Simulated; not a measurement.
# SnTl2As2S6, PBE: a self-consistent calculation at fixed positions

Program: an electronic-structure code (development build), plane waves with its own PAW datasets. The cell is disordered. It was generated, and needn't be a real material.

## Input

Lengths are in Å, energies in eV and positions fractional. Keys for the starting density, mixing and convergence are left out.

```yaml
crystal:
  lattice:
    - [6.872528, 0.655105, -0.510347]
    - [0.388109, 6.491555, 0.152564]
    - [0.027054, -0.108699, 7.00161]
  atoms:
    - { symbol: Sn, position: [0.146676, 0.615969, 0.743042] }
    - { symbol: Tl, position: [0.673829, 0.932152, 0.823116] }
    - { symbol: Tl, position: [0.311467, 0.962913, 0.449983] }
    - { symbol: As, position: [0.931695, 0.230151, 0.617849] }
    - { symbol: As, position: [0.000301, 0.715284, 0.165283] }
    - { symbol: S, position: [0.675164, 0.135671, 0.237029] }
    - { symbol: S, position: [0.331914, 0.435444, 0.375073] }
    - { symbol: S, position: [0.258638, 0.160892, 0.965568] }
    - { symbol: S, position: [0.756076, 0.433796, 0.958221] }
    - { symbol: S, position: [0.426466, 0.705071, 0.087747] }
    - { symbol: S, position: [0.681338, 0.616189, 0.478472] }
kpoints:
  mp_grid: { grid: [3, 3, 3], shift: [0.5, 0.5, 0.0] }
magnetization:
  spin_polarized: false
scf:
  occupations: { method: fermi_dirac }
  lower_state_search: "off"
hamiltonian:
  pseudopotentials: { kind: paw }
  xc: pbe
basis:
  ecutwfc: 420
```

## Result

- Free energy: -44030.1035 eV per cell, -4002.7367 eV per atom (its zero depends on the PAW datasets)
- Energy extrapolated to zero smearing: -44029.9422 eV per cell
- Valence electrons: 106
- k-points at the start of the run: 14
- Spin: not polarised

Electrons near each atom are the smooth valence density's integral over a sphere (radii in Å: Sn 1.40, Tl 1.40, As 1.40, S 1.32). The spheres may overlap, only waves up to 11 Å⁻¹ are summed, and the values aren't ionic charges.

| Atom | Electrons |
|---|---|
| Sn 1 | 11.89 |
| Tl 2 | 11.14 |
| Tl 3 | 11.13 |
| As 4 | 13.45 |
| As 5 | 13.40 |
| S 6 | 4.85 |
| S 7 | 4.90 |
| S 8 | 4.89 |
| S 9 | 4.86 |
| S 10 | 4.91 |
| S 11 | 4.91 |

Long-wave Fourier components of the smooth valence density, as the integral over the cell of the density times exp(-iG·r), in electrons:

| h k l | d, Å | Re | Im |
|---|---|---|---|
| 0 0 1 | 6.983 | -3.30 | 6.59 |
| 1 0 0 | 6.824 | 12.3 | -2.04 |
| 0 1 0 | 6.428 | 2.23 | 10.9 |
| 1 1 0 | 5.083 | -3.12 | 3.57 |
| 1 0 -1 | 5.070 | 4.02 | 0.02 |
| 0 1 1 | 4.776 | 4.46 | 11.7 |
| 1 0 1 | 4.711 | -5.94 | 12.4 |
| 0 1 -1 | 4.685 | -11.4 | 9.93 |
| 1 -1 0 | 4.358 | -18.3 | 3.33 |
| 1 1 -1 | 4.189 | -11.0 | 19.4 |
| 1 1 1 | 4.035 | -1.95 | 15.1 |
| 1 -1 -1 | 3.801 | 24.5 | 1.32 |
| 1 -1 1 | 3.602 | -20.9 | -12.0 |
| 0 0 2 | 3.492 | -4.60 | -6.43 |

This state isn't known to be the ground state.
